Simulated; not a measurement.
# Na2, PBE: a self-consistent calculation at fixed positions

Program: an electronic-structure code (development build), plane waves with its own PAW datasets. The cell is a known structure type with other elements put in, then strained and with its atoms displaced. It was generated, and needn't be a real material.

## Input

Lengths are in Å, energies in eV and positions fractional. Keys for the starting density, mixing and convergence are left out.

```yaml
crystal:
  lattice:
    - [1.631815, 2.814902, 0.004615]
    - [-1.645042, 2.822539, 0.005514]
    - [-0.001409, 0.00917, 5.117083]
  atoms:
    - { symbol: Na, position: [0.351049, 0.334669, 0.235181] }
    - { symbol: Na, position: [0.652557, 0.675508, 0.754775] }
kpoints:
  mp_grid: { grid: [6, 6, 4], shift: [0.5, 0.5, 0.0] }
magnetization:
  spin_polarized: false
scf:
  occupations: { method: fermi_dirac }
  lower_state_search: "off"
hamiltonian:
  pseudopotentials: { kind: paw }
  xc: pbe
basis:
  ecutwfc: 420
```

## Result

- Free energy: -2972.3646 eV per cell, -1486.1823 eV per atom (its zero depends on the PAW datasets)
- Energy extrapolated to zero smearing: -2972.3519 eV per cell
- Valence electrons: 18
- k-points at the start of the run: 72
- Spin: not polarised

Electrons near each atom are the smooth valence density's integral over a sphere (radii in Å: Na 1.40). The spheres may overlap, only waves up to 11 Å⁻¹ are summed, and the values aren't ionic charges.

| Atom | Electrons |
|---|---|
| Na 1 | 8.37 |
| Na 2 | 8.37 |

Long-wave Fourier components of the smooth valence density, as its integral over the cell times exp(-iG·r), in electrons:

| h k l | d, Å | Re | Im |
|---|---|---|---|
| 0 0 1 | 5.117 | 0.97 | 0.03 |
| 0 1 0 | 2.839 | -6.18 | 0.20 |
| 1 0 0 | 2.827 | -7.52 | 0.09 |
| 1 1 0 | 2.819 | -5.56 | 0.24 |
| 0 0 2 | 2.558 | -12.2 | -0.77 |
| 0 1 1 | 2.485 | -11.0 | 0.00 |
| 0 1 -1 | 2.480 | 10.3 | -0.65 |
| 1 0 1 | 2.476 | -10.3 | -0.21 |
| 1 0 -1 | 2.473 | 9.39 | -0.40 |
| 1 1 1 | 2.473 | 10.6 | -0.12 |
| 1 1 -1 | 2.465 | -11.2 | 0.84 |
| 0 1 2 | 1.903 | 3.77 | 0.12 |
| 0 1 -2 | 1.898 | 5.94 | -0.57 |
| 1 0 2 | 1.898 | 4.90 | 0.25 |

This state isn't known to be the ground state.
